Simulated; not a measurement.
# SnUNi2, r2SCAN: a self-consistent calculation at fixed positions

Program: an electronic-structure code (development build), plane waves with its own PAW datasets. The cell matches entry 1539137 of the Crystallography Open Database, at 1.045 times its volume per atom.

## Input

Lengths are in Å, energies in eV and positions fractional. Keys for the starting density, mixing and convergence are left out.

```yaml
crystal:
  lattice:
    - [0.0, 3.2906001, 3.2906001]
    - [3.2906001, 0.0, 3.2906001]
    - [3.2906001, 3.2906001, 0.0]
  atoms:
    - { symbol: Sn, position: [0.0, 0.0, 0.0] }
    - { symbol: U, position: [0.5, 0.5, 0.5] }
    - { symbol: Ni, position: [0.25, 0.25, 0.25] }
    - { symbol: Ni, position: [0.75, 0.75, 0.75] }
kpoints:
  mp_grid: { grid: [5, 5, 5], shift: [0.0, 0.0, 0.0] }
magnetization:
  spin_polarized: false
scf:
  occupations: { method: fermi_dirac, width: 0.0176 }
  lower_state_search: "off"
hamiltonian:
  pseudopotentials: { kind: paw }
  xc: r2scan
basis:
  ecutwfc: 500
```

## Result

- Free energy: -31828.8273 eV per cell, -7957.2068 eV per atom (its zero depends on the PAW datasets)
- Energy extrapolated to zero smearing: -31828.8233 eV per cell
- Valence electrons: 64
- k-points at the start of the run: 10
- Spin: not polarised

Electrons near each atom are the smooth valence density's integral over a sphere (radii in Å: Sn 1.40, U 1.40, Ni 1.38). The spheres may overlap, only waves up to 11 Å⁻¹ are summed, and the values aren't ionic charges.

| Atom | Electrons |
|---|---|
| Sn 1 | 12.31 |
| U 2 | 10.83 |
| Ni 3 | 17.67 |
| Ni 4 | 17.67 |

Long-wave Fourier components of the smooth valence density, as the integral over the cell of the density times exp(-iG·r), in electrons:

| h k l | d, Å | Re | Im |
|---|---|---|---|
| 0 0 1 | 3.800 | 2.22 | 0.00 |
| 0 1 0 | 3.800 | 2.22 | 0.00 |
| 1 0 0 | 3.800 | 2.22 | 0.00 |
| 1 1 1 | 3.800 | 2.22 | 0.00 |
| 0 1 1 | 3.291 | -13.5 | 0.00 |
| 1 0 1 | 3.291 | -13.5 | 0.00 |
| 1 1 0 | 3.291 | -13.5 | 0.00 |
| 0 1 -1 | 2.327 | 32.9 | 0.00 |
| 1 0 -1 | 2.327 | 32.9 | 0.00 |
| 1 1 2 | 2.327 | 32.9 | 0.00 |
| 1 2 1 | 2.327 | 32.9 | 0.00 |
| 1 -1 0 | 2.327 | 32.9 | 0.00 |
| 2 1 1 | 2.327 | 32.9 | 0.00 |
| 0 1 2 | 1.984 | 3.27 | 0.00 |

This state isn't known to be the ground state. Spin polarisation was switched off, and a magnetic state may lie much lower.
